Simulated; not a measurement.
# N2Ti2I2F, PBE +U: a self-consistent calculation at fixed positions

Program: an electronic-structure code (development build), plane waves with its own PAW datasets. The cell is a crystal's, with a point defect. It was generated, and needn't be a real material.

## Input

Lengths are in Å, energies in eV and positions fractional. Keys for the starting density, mixing and convergence are left out.

```yaml
crystal:
  lattice:
    - [4.047782, 0.002928, -0.000304]
    - [0.002611, 3.607869, 0.001393]
    - [-0.00069, 0.003549, 9.200538]
  atoms:
    - { symbol: "N", position: [0.98695, 0.051244, 0.982019] }
    - { symbol: "N", position: [0.484288, 0.505865, 0.028199] }
    - { symbol: Ti, position: [0.960289, 0.505971, 0.059451], spin: 1.0 }
    - { symbol: Ti, position: [0.48479, 0.968236, 0.914448], spin: 1.0 }
    - { symbol: I, position: [0.016571, 0.977173, 0.304341] }
    - { symbol: I, position: [0.478577, 0.450808, 0.700849] }
    - { symbol: F, position: [0.510743, 0.425522, 0.373093] }
kpoints:
  mp_grid: { grid: [5, 5, 2], shift: [0.5, 0.0, 0.0] }
magnetization:
  spin_polarized: true
scf:
  occupations: { method: cold, width: 0.0523 }
hamiltonian:
  pseudopotentials: { kind: paw }
  xc: pbe
  hubbard:
    projectors: all-electron-ortho-atomic
    sites: [{ species: Ti, l: d, u_eff: 4.71 }]
basis:
  ecutwfc: 420
```

## Result

- Free energy: -21596.4741 eV per cell, -3085.2106 eV per atom (its zero depends on the PAW datasets)
- Energy extrapolated to zero smearing: -21596.4738 eV per cell
- Valence electrons: 75
- k-points at the start of the run: 26
- Spin: collinear
- Total spin moment of the cell: about 0.9 μB

Electrons near each atom are the smooth valence density's integral over a sphere (radii in Å: N 1.02, Ti 1.40, I 1.40, F 0.96). The spheres may overlap, only waves up to 11 Å⁻¹ are summed, and the values aren't ionic charges. The spin moments are the program's own, from other spheres that don't overlap.

| Atom | Electrons | Spin moment, μB |
|---|---|---|
| N 1 | 5.07 | 0.01 |
| N 2 | 4.99 | 0.01 |
| Ti 3 | 11.66 | 0.00 |
| Ti 4 | 11.21 | 0.00 |
| I 5 | 14.96 | 0.33 |
| I 6 | 15.20 | 0.00 |
| F 7 | 6.57 | 0.30 |

Long-wave Fourier components of the smooth valence density, as its integral over the cell times exp(-iG·r), in electrons:

| h k l | d, Å | Re | Im |
|---|---|---|---|
| 0 0 1 | 9.200 | 14.5 | -3.43 |
| 0 0 2 | 4.600 | -1.80 | 8.36 |
| 1 0 0 | 4.048 | -6.44 | -1.28 |
| 1 0 -1 | 3.705 | 2.57 | 25.7 |
| 1 0 1 | 3.705 | 5.95 | -22.1 |
| 0 1 0 | 3.608 | -5.39 | -3.78 |
| 0 1 1 | 3.360 | 4.72 | -6.01 |
| 0 1 -1 | 3.358 | -0.02 | 11.7 |
| 0 0 3 | 3.067 | 30.2 | -4.59 |
| 1 0 -2 | 3.039 | 1.28 | 5.40 |
| 1 0 2 | 3.039 | 3.55 | 0.43 |
| 0 1 2 | 2.840 | -2.41 | 20.2 |
| 0 1 -2 | 2.838 | -0.75 | -17.6 |
| 1 1 0 | 2.695 | 15.9 | 2.42 |

This state isn't known to be the ground state.
